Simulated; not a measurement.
# PdMn3NSi, RPBE with spin-orbit coupling: a self-consistent calculation at fixed positions

Program: an electronic-structure code (development build), plane waves with its own PAW datasets. The cell is a crystal's, with a point defect. It was generated, and needn't be a real material.

## Input

Lengths are in Å, energies in eV and positions fractional. Keys for the starting density, mixing and convergence are left out.

```yaml
crystal:
  lattice:
    - [4.253804, -0.006702, -0.062426]
    - [-0.006702, 4.291883, -0.030966]
    - [-0.062426, -0.030966, 4.24646]
  atoms:
    - { symbol: Pd, position: [0.99051, 0.97184, 0.004136], spin: 1, spin_axis: [0.99989, -0.00158, -0.01467] }
    - { symbol: Mn, position: [0.062557, 0.510919, 0.446058], spin: 4.5, spin_axis: [0.99989, -0.00158, -0.01467] }
    - { symbol: Mn, position: [0.499025, 0.998438, 0.525284], spin: 4.5, spin_axis: [0.99989, -0.00158, -0.01467] }
    - { symbol: Mn, position: [0.479328, 0.508078, 0.007526], spin: 4.5, spin_axis: [0.99989, -0.00158, -0.01467] }
    - { symbol: "N", position: [0.508064, 0.54827, 0.476611] }
    - { symbol: Si, position: [0.034817, 0.071953, 0.46773] }
kpoints:
  mp_grid: { grid: [4, 4, 4], shift: [0.0, 0.0, 0.5] }
magnetization:
  noncollinear: true
  spin_orbit: true
scf:
  occupations: { method: fermi_dirac }
hamiltonian:
  pseudopotentials: { kind: paw_fr }
  xc: rpbe
basis:
  ecutwfc: 420
```

## Result

- Free energy: -19714.6614 eV per cell, -3285.7769 eV per atom (its zero depends on the PAW datasets)
- Energy extrapolated to zero smearing: -19714.5972 eV per cell
- Valence electrons: 72
- k-points at the start of the run: 64
- Spin: spinor wavefunctions
- Total spin moment of the cell: about (0.9, -8.5, 0.8) μB

Electrons near each atom are the smooth valence density's integral over a sphere (radii in Å: Pd 1.40, Mn 1.40, N 1.02, Si 1.40). The spheres may overlap, only waves up to 11 Å⁻¹ are summed, and the values aren't ionic charges. The spin moments are the program's own, under a smooth weight round each atom that overlaps its neighbours', so an atom can show some of a neighbour's spin and they needn't add up to the total.

| Atom | Electrons | Spin moment (x, y, z), μB |
|---|---|---|
| Pd 1 | 17.66 | 0.01, -0.10, 0.01 |
| Mn 2 | 15.23 | 0.22, -2.08, 0.21 |
| Mn 3 | 15.01 | 0.25, -2.38, 0.23 |
| Mn 4 | 14.23 | 0.38, -3.43, 0.31 |
| N 5 | 4.91 | 0.04, -0.39, 0.04 |
| Si 6 | 5.68 | 0.02, -0.16, 0.01 |

Long-wave Fourier components of the smooth valence density, as its integral over the cell times exp(-iG·r), in electrons:

| h k l | d, Å | Re | Im |
|---|---|---|---|
| 0 1 0 | 4.292 | 0.04 | 4.36 |
| 1 0 0 | 4.252 | -0.63 | -5.85 |
| 0 0 1 | 4.245 | -3.35 | -4.18 |
| 1 0 -1 | 3.049 | 6.27 | 7.83 |
| 0 1 -1 | 3.040 | 2.50 | -4.20 |
| 1 -1 0 | 3.026 | 5.83 | 5.09 |
| 1 1 0 | 3.015 | 5.86 | 6.06 |
| 0 1 1 | 2.996 | 3.13 | 6.88 |
| 1 0 1 | 2.961 | 3.31 | -1.09 |
| 1 1 -1 | 2.495 | 31.0 | 0.65 |
| 1 -1 -1 | 2.476 | 31.3 | -3.33 |
| 1 -1 1 | 2.452 | 33.4 | -2.91 |
| 1 1 1 | 2.423 | 32.8 | 0.71 |
| 0 2 0 | 2.146 | 33.7 | -0.38 |

A later search on this cell and these settings reached a lower state, so the state above isn't the ground state.
